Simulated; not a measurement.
# Ce4Sb4Te4, PBE: a self-consistent calculation at fixed positions

Program: an electronic-structure code (development build), plane waves with its own PAW datasets. The cell is a crystal's, with a point defect. It was generated, and needn't be a real material.

## Input

Lengths are in Å, energies in eV and positions fractional. Keys for the starting density, mixing and convergence are left out.

```yaml
crystal:
  lattice:
    - [19.428741, 0.050216, 0.07902]
    - [0.011478, 4.404807, -0.009745]
    - [0.018119, -0.009776, 4.474293]
  atoms:
    - { symbol: Ce, position: [0.502369, 0.783448, 0.24779] }
    - { symbol: Sb, position: [0.007414, 0.215976, 0.723377] }
    - { symbol: Sb, position: [0.99559, 0.767048, 0.267365] }
    - { symbol: Sb, position: [0.500801, 0.234948, 0.733249] }
    - { symbol: Ce, position: [0.352925, 0.229313, 0.312731] }
    - { symbol: Sb, position: [0.132169, 0.723185, 0.776474] }
    - { symbol: Ce, position: [0.861525, 0.232783, 0.225014] }
    - { symbol: Ce, position: [0.63533, 0.741738, 0.712001] }
    - { symbol: Te, position: [0.183655, 0.250138, 0.264583] }
    - { symbol: Te, position: [0.312437, 0.699024, 0.76108] }
    - { symbol: Te, position: [0.682807, 0.205664, 0.269539] }
    - { symbol: Te, position: [0.812543, 0.719594, 0.768689] }
kpoints:
  mp_grid: { grid: [1, 4, 4], shift: [0.0, 0.5, 0.0] }
magnetization:
  spin_polarized: false
scf:
  occupations: { method: fermi_dirac }
  lower_state_search: "off"
hamiltonian:
  pseudopotentials: { kind: paw }
  xc: pbe
basis:
  ecutwfc: 420
```

## Result

- Free energy: -80168.7427 eV per cell, -6680.7286 eV per atom (its zero depends on the PAW datasets)
- Energy extrapolated to zero smearing: -80168.1906 eV per cell
- Valence electrons: 172
- k-points at the start of the run: 8
- Spin: not polarised

Electrons near each atom are the smooth valence density's integral over a sphere (radii in Å: Ce 1.40, Sb 1.40, Te 1.40). The spheres may overlap, only waves up to 11 Å⁻¹ are summed, and the values aren't ionic charges.

| Atom | Electrons |
|---|---|
| Ce 1 | 9.41 |
| Sb 2 | 13.03 |
| Sb 3 | 13.06 |
| Sb 4 | 13.27 |
| Ce 5 | 9.31 |
| Sb 6 | 12.80 |
| Ce 7 | 9.25 |
| Ce 8 | 9.34 |
| Te 9 | 14.02 |
| Te 10 | 14.15 |
| Te 11 | 14.17 |
| Te 12 | 14.17 |

Long-wave Fourier components of the smooth valence density, as the integral over the cell of the density times exp(-iG·r), in electrons:

| h k l | d, Å | Re | Im |
|---|---|---|---|
| 1 0 0 | 19.428 | 5.75 | -2.59 |
| 2 0 0 | 9.714 | 4.14 | -5.85 |
| 3 0 0 | 6.476 | 1.56 | -1.09 |
| 4 0 0 | 4.857 | 7.16 | -4.45 |
| 0 0 1 | 4.474 | -6.25 | 8.23 |
| 0 1 0 | 4.405 | 2.96 | -0.40 |
| 1 0 1 | 4.368 | 7.11 | -1.23 |
| 1 0 -1 | 4.352 | -0.57 | 2.62 |
| 1 1 0 | 4.301 | -0.14 | 12.2 |
| 1 -1 0 | 4.291 | -1.67 | -1.53 |
| 2 0 1 | 4.076 | -5.86 | 5.98 |
| 2 0 -1 | 4.051 | -0.82 | -2.22 |
| 2 1 0 | 4.019 | 3.65 | -6.68 |
| 2 -1 0 | 4.004 | 12.0 | 0.53 |

This state isn't known to be the ground state. Spin polarisation was switched off, and a magnetic state may lie much lower.
